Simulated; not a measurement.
# PO2H2, PBE: a self-consistent calculation at fixed positions

Program: an electronic-structure code (development build), plane waves with its own PAW datasets. The system is an isolated atom, molecule or cluster in a periodic box.

## Input

Lengths are in Å, energies in eV and positions fractional. Keys for the starting density, mixing and convergence are left out.

```yaml
crystal:
  lattice:
    - [13.648326, 0.0, 0.0]
    - [0.0, 12.587123, 0.0]
    - [0.0, 0.0, 13.982989]
  atoms:
    - { symbol: P, position: [0.418205276, 0.539379011, 0.490186756] }
    - { symbol: O, position: [0.50850141, 0.546536385, 0.40819614] }
    - { symbol: H, position: [0.581794724, 0.511834453, 0.433985224] }
    - { symbol: O, position: [0.458685038, 0.471440571, 0.59180386] }
    - { symbol: H, position: [0.531368623, 0.453463615, 0.587343959] }
kpoints:
  mp_grid: { grid: [1, 1, 1], shift: [0.0, 0.0, 0.0] }
magnetization:
  spin_polarized: false
scf:
  occupations: { method: fermi_dirac }
  lower_state_search: "off"
hamiltonian:
  pseudopotentials: { kind: paw }
  xc: pbe
total_charge: 1
basis:
  ecutwfc: 420
```

## Result

- Free energy: -1914.3640 eV per cell, -382.8728 eV per atom (its zero depends on the PAW datasets)
- Energy extrapolated to zero smearing: -1914.3640 eV per cell
- Valence electrons: 18
- k-points at the start of the run: 1
- Spin: not polarised

Electrons near each atom are the smooth valence density's integral over a sphere (radii in Å: P 1.39, O 0.95, H 0.66). The spheres may overlap, only waves up to 11 Å⁻¹ are summed, and the values aren't ionic charges.

| Atom | Electrons |
|---|---|
| P 1 | 5.05 |
| O 2 | 5.67 |
| H 3 | 0.65 |
| O 4 | 5.73 |
| H 5 | 0.90 |

Long-wave Fourier components of the smooth valence density, as its integral over the cell times exp(-iG·r), in electrons:

| h k l | d, Å | Re | Im |
|---|---|---|---|
| 0 0 1 | 13.983 | -15.4 | -0.15 |
| 1 0 0 | 13.648 | -16.7 | -2.81 |
| 0 1 0 | 12.587 | -17.0 | 1.51 |
| 1 0 1 | 9.767 | 15.3 | 2.74 |
| 1 0 -1 | 9.767 | 13.3 | 2.35 |
| 0 1 1 | 9.355 | 16.3 | -1.32 |
| 0 1 -1 | 9.355 | 12.9 | -1.43 |
| 1 1 0 | 9.253 | 15.9 | 1.27 |
| 1 -1 0 | 9.253 | 15.7 | 3.99 |
| 1 1 1 | 7.716 | -16.2 | -1.36 |
| 1 1 -1 | 7.716 | -11.1 | -0.95 |
| 1 -1 1 | 7.716 | -12.7 | -3.60 |
| 1 -1 -1 | 7.716 | -14.1 | -3.61 |
| 0 0 2 | 6.992 | 8.93 | 0.31 |

This state isn't known to be the ground state.
